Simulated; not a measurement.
# Pd3Ge3Gd3, r2SCAN: a self-consistent calculation at fixed positions

Program: an electronic-structure code (development build), plane waves with its own PAW datasets. The cell is a known structure type with other elements put in, at an estimated volume. It was generated, and needn't be a real material.

## Input

Lengths are in Å, energies in eV and positions fractional. Keys for the starting density, mixing and convergence are left out.

```yaml
crystal:
  lattice:
    - [3.616468, 6.263906, 0.0]
    - [-3.616468, 6.263906, 0.0]
    - [0.0, 0.0, 3.741108]
  atoms:
    - { symbol: Pd, position: [0.0, 0.0, 0.5] }
    - { symbol: Ge, position: [0.245, 0.755, 0.0] }
    - { symbol: Ge, position: [0.755, 0.0, 0.0] }
    - { symbol: Ge, position: [0.0, 0.245, 0.0] }
    - { symbol: Gd, position: [0.585, 0.415, 0.5] }
    - { symbol: Gd, position: [0.415, 0.0, 0.5] }
    - { symbol: Gd, position: [0.0, 0.585, 0.5] }
    - { symbol: Pd, position: [0.3333, 0.3334, 0.0] }
    - { symbol: Pd, position: [0.6667, 0.6666, 0.0] }
kpoints:
  mp_grid: { grid: [3, 3, 5], shift: [0.0, 0.0, 0.5] }
magnetization:
  spin_polarized: false
scf:
  occupations: { method: fermi_dirac }
  lower_state_search: standard
hamiltonian:
  pseudopotentials: { kind: paw }
  xc: r2scan
basis:
  ecutwfc: 500
```

## Result

- Free energy: -61888.2023 eV per cell, -6876.4669 eV per atom (its zero depends on the PAW datasets)
- Energy extrapolated to zero smearing: -61887.9610 eV per cell
- Valence electrons: 150
- k-points at the start of the run: 23 (the crystal's symmetry wasn't imposed)
- Spin: not polarised

Electrons near each atom are the smooth valence density's integral over a sphere (radii in Å: Pd 1.40, Ge 1.40, Gd 1.40). The spheres may overlap, only waves up to 11 Å⁻¹ are summed, and the values aren't ionic charges.

| Atom | Electrons |
|---|---|
| Pd 1 | 17.63 |
| Ge 2 | 13.09 |
| Ge 3 | 13.09 |
| Ge 4 | 13.09 |
| Gd 5 | 15.98 |
| Gd 6 | 15.98 |
| Gd 7 | 15.98 |
| Pd 8 | 17.50 |
| Pd 9 | 17.50 |

Long-wave Fourier components of the smooth valence density, as the integral over the cell of the density times exp(-iG·r), in electrons:

| h k l | d, Å | Re | Im |
|---|---|---|---|
| 0 1 0 | 6.264 | 2.23 | 0.00 |
| 1 0 0 | 6.264 | 2.25 | 0.00 |
| 1 1 0 | 6.264 | 2.25 | 0.00 |
| 0 0 1 | 3.741 | 8.98 | 0.00 |
| 1 -1 0 | 3.616 | 14.7 | -2.31 |
| 1 2 0 | 3.616 | 14.7 | -2.31 |
| 2 1 0 | 3.616 | 14.7 | 2.31 |
| 0 1 1 | 3.212 | -5.98 | 0.00 |
| 0 1 -1 | 3.212 | -5.98 | 0.00 |
| 1 0 1 | 3.212 | -5.97 | 0.00 |
| 1 0 -1 | 3.212 | -5.97 | 0.00 |
| 1 1 1 | 3.212 | -5.97 | 0.00 |
| 1 1 -1 | 3.212 | -5.97 | 0.00 |
| 0 2 0 | 3.132 | 11.5 | 0.00 |

This state isn't known to be the ground state. Spin polarisation was switched off, and a magnetic state may lie much lower.
